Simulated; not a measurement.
# P6Yb8, PBE: a self-consistent calculation at fixed positions

Program: an electronic-structure code (development build), plane waves with its own PAW datasets. The cell is a known structure type with other elements put in, then strained and with its atoms displaced. It was generated, and needn't be a real material.

## Input

Lengths are in Å, energies in eV and positions fractional. Keys for the starting density, mixing and convergence are left out.

```yaml
crystal:
  lattice:
    - [-4.09579, 4.093781, 4.032737]
    - [4.149202, -4.115895, 4.108263]
    - [4.09144, 4.111545, -4.05485]
  atoms:
    - { symbol: P, position: [0.2315, 0.611641, 0.391779] }
    - { symbol: P, position: [0.368989, 0.239676, 0.617942] }
    - { symbol: P, position: [0.745513, 0.870192, 0.119191] }
    - { symbol: P, position: [0.137056, 0.756654, 0.880792] }
    - { symbol: P, position: [0.580509, 0.383579, 0.249329] }
    - { symbol: P, position: [0.885843, 0.14482, 0.741463] }
    - { symbol: Yb, position: [0.145886, 0.144421, 0.102499] }
    - { symbol: Yb, position: [0.853518, 0.498057, 0.992908] }
    - { symbol: Yb, position: [0.478706, 0.011817, 0.319593] }
    - { symbol: Yb, position: [0.98378, 0.832111, 0.477737] }
    - { symbol: Yb, position: [0.358899, 0.507203, 0.017401] }
    - { symbol: Yb, position: [0.666757, 0.671896, 0.646683] }
    - { symbol: Yb, position: [0.995645, 0.315435, 0.499181] }
    - { symbol: Yb, position: [0.52802, 6.1e-05, 0.888969] }
kpoints:
  mp_grid: { grid: [3, 3, 3], shift: [0.5, 0.5, 0.5] }
magnetization:
  spin_polarized: false
scf:
  occupations: { method: fermi_dirac }
  lower_state_search: "off"
hamiltonian:
  pseudopotentials: { kind: paw }
  xc: pbe
basis:
  ecutwfc: 420
```

## Result

- Free energy: -114909.1073 eV per cell, -8207.7934 eV per atom (its zero depends on the PAW datasets)
- Energy extrapolated to zero smearing: -114908.7125 eV per cell
- Valence electrons: 222
- k-points at the start of the run: 14
- Spin: not polarised

Electrons near each atom are the smooth valence density's integral over a sphere (radii in Å: P 1.39, Yb 1.40). The spheres may overlap, only waves up to 11 Å⁻¹ are summed, and the values aren't ionic charges.

| Atom | Electrons |
|---|---|
| P 1 | 4.64 |
| P 2 | 4.62 |
| P 3 | 4.84 |
| P 4 | 4.79 |
| P 5 | 4.91 |
| P 6 | 4.83 |
| Yb 7 | 22.34 |
| Yb 8 | 22.20 |
| Yb 9 | 22.25 |
| Yb 10 | 22.23 |
| Yb 11 | 22.32 |
| Yb 12 | 22.24 |
| Yb 13 | 22.25 |
| Yb 14 | 22.27 |

Long-wave Fourier components of the smooth valence density, as its integral over the cell times exp(-iG·r), in electrons:

| h k l | d, Å | Re | Im |
|---|---|---|---|
| 0 1 0 | 5.829 | 4.63 | -0.23 |
| 1 -1 0 | 5.817 | 4.52 | 2.18 |
| 0 0 1 | 5.811 | 11.1 | -5.71 |
| 0 1 -1 | 5.795 | 3.55 | -0.38 |
| 1 0 0 | 5.763 | 1.89 | 4.19 |
| 1 0 -1 | 5.754 | -1.31 | -11.6 |
| 1 -1 -1 | 4.120 | 0.44 | -2.02 |
| 1 -1 1 | 4.103 | -12.2 | 5.94 |
| 1 1 -1 | 4.070 | -7.78 | -0.86 |
| 1 -2 0 | 3.374 | -45.1 | -27.2 |
| 0 1 1 | 3.365 | -31.6 | -28.9 |
| 1 -2 1 | 3.362 | 33.3 | 41.4 |
| 0 2 -1 | 3.356 | 58.0 | -14.9 |
| 1 0 1 | 3.348 | -49.5 | -21.3 |

This state isn't known to be the ground state.
